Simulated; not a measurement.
# Ti10Ge6, r2SCAN: a self-consistent calculation at fixed positions

Program: an electronic-structure code (development build), plane waves with its own PAW datasets. The cell is a slab in vacuum. It was generated, and needn't be a real material.

## Input

Lengths are in Å, energies in eV and positions fractional. Keys for the starting density, mixing and convergence are left out.

```yaml
crystal:
  lattice:
    - [8.484086, 0.0, 0.0]
    - [3.062415, -6.166913, 0.0]
    - [0.0, 0.0, 14.303256]
  atoms:
    - { symbol: Ti, position: [0.03229, 0.975594, 0.030329] }
    - { symbol: Ti, position: [0.255252, 0.368654, 0.258124] }
    - { symbol: Ti, position: [0.12902, 0.0952, 0.390217] }
    - { symbol: Ti, position: [0.905563, 0.362283, 0.175246] }
    - { symbol: Ti, position: [0.972146, 0.824299, 0.240147] }
    - { symbol: Ti, position: [0.731399, 0.814077, 0.013453] }
    - { symbol: Ti, position: [0.623378, 0.353081, 0.331556] }
    - { symbol: Ti, position: [0.400314, 0.610569, 0.112076] }
    - { symbol: Ti, position: [0.327515, 0.150179, 0.046299] }
    - { symbol: Ti, position: [0.562597, 0.876077, 0.271091] }
    - { symbol: Ge, position: [0.654659, 0.17106, 0.144059] }
    - { symbol: Ge, position: [0.878049, 0.541277, 0.359669] }
    - { symbol: Ge, position: [0.454631, 0.140701, 0.423906] }
    - { symbol: Ge, position: [0.209223, 0.993151, 0.209676] }
    - { symbol: Ge, position: [0.087707, 0.556635, 0.081246] }
    - { symbol: Ge, position: [0.317218, 0.723965, 0.300394] }
kpoints:
  mp_grid: { grid: [3, 3, 1], shift: [0.0, 0.5, 0.0] }
magnetization:
  spin_polarized: false
scf:
  occupations: { method: fermi_dirac, width: 0.1066 }
  lower_state_search: "off"
hamiltonian:
  pseudopotentials: { kind: paw }
  xc: r2scan
basis:
  ecutwfc: 500
```

## Result

- Free energy: -50850.7873 eV per cell, -3178.1742 eV per atom (its zero depends on the PAW datasets)
- Energy extrapolated to zero smearing: -50850.2662 eV per cell
- Valence electrons: 204
- k-points at the start of the run: 5
- Spin: not polarised

Electrons near each atom are the smooth valence density's integral over a sphere (radii in Å: Ti 1.40, Ge 1.40). The spheres may overlap, only waves up to 11 Å⁻¹ are summed, and the values aren't ionic charges.

| Atom | Electrons |
|---|---|
| Ti 1 | 10.45 |
| Ti 2 | 10.54 |
| Ti 3 | 10.50 |
| Ti 4 | 10.46 |
| Ti 5 | 10.50 |
| Ti 6 | 10.36 |
| Ti 7 | 10.42 |
| Ti 8 | 10.43 |
| Ti 9 | 10.43 |
| Ti 10 | 10.48 |
| Ge 11 | 12.80 |
| Ge 12 | 12.76 |
| Ge 13 | 12.74 |
| Ge 14 | 13.42 |
| Ge 15 | 12.99 |
| Ge 16 | 13.41 |

Long-wave Fourier components of the smooth valence density, as its integral over the cell times exp(-iG·r), in electrons:

| h k l | d, Å | Re | Im |
|---|---|---|---|
| 0 0 1 | 14.303 | 30.9 | -138 |
| 1 0 0 | 7.599 | 2.94 | -21.7 |
| 0 0 2 | 7.152 | -23.6 | -8.00 |
| 1 0 1 | 6.710 | -2.52 | -2.13 |
| 1 0 -1 | 6.710 | 31.3 | -1.08 |
| 1 1 0 | 6.372 | -10.6 | 1.65 |
| 0 1 0 | 6.167 | 13.3 | -3.87 |
| 1 1 1 | 5.820 | -0.39 | 12.2 |
| 1 1 -1 | 5.820 | 8.03 | 16.9 |
| 0 1 1 | 5.663 | 2.59 | 11.2 |
| 0 1 -1 | 5.663 | 7.02 | 13.9 |
| 1 0 2 | 5.208 | -1.83 | -4.37 |
| 1 0 -2 | 5.208 | 5.95 | 16.1 |
| 0 0 3 | 4.768 | 26.5 | -21.0 |

This state isn't known to be the ground state.
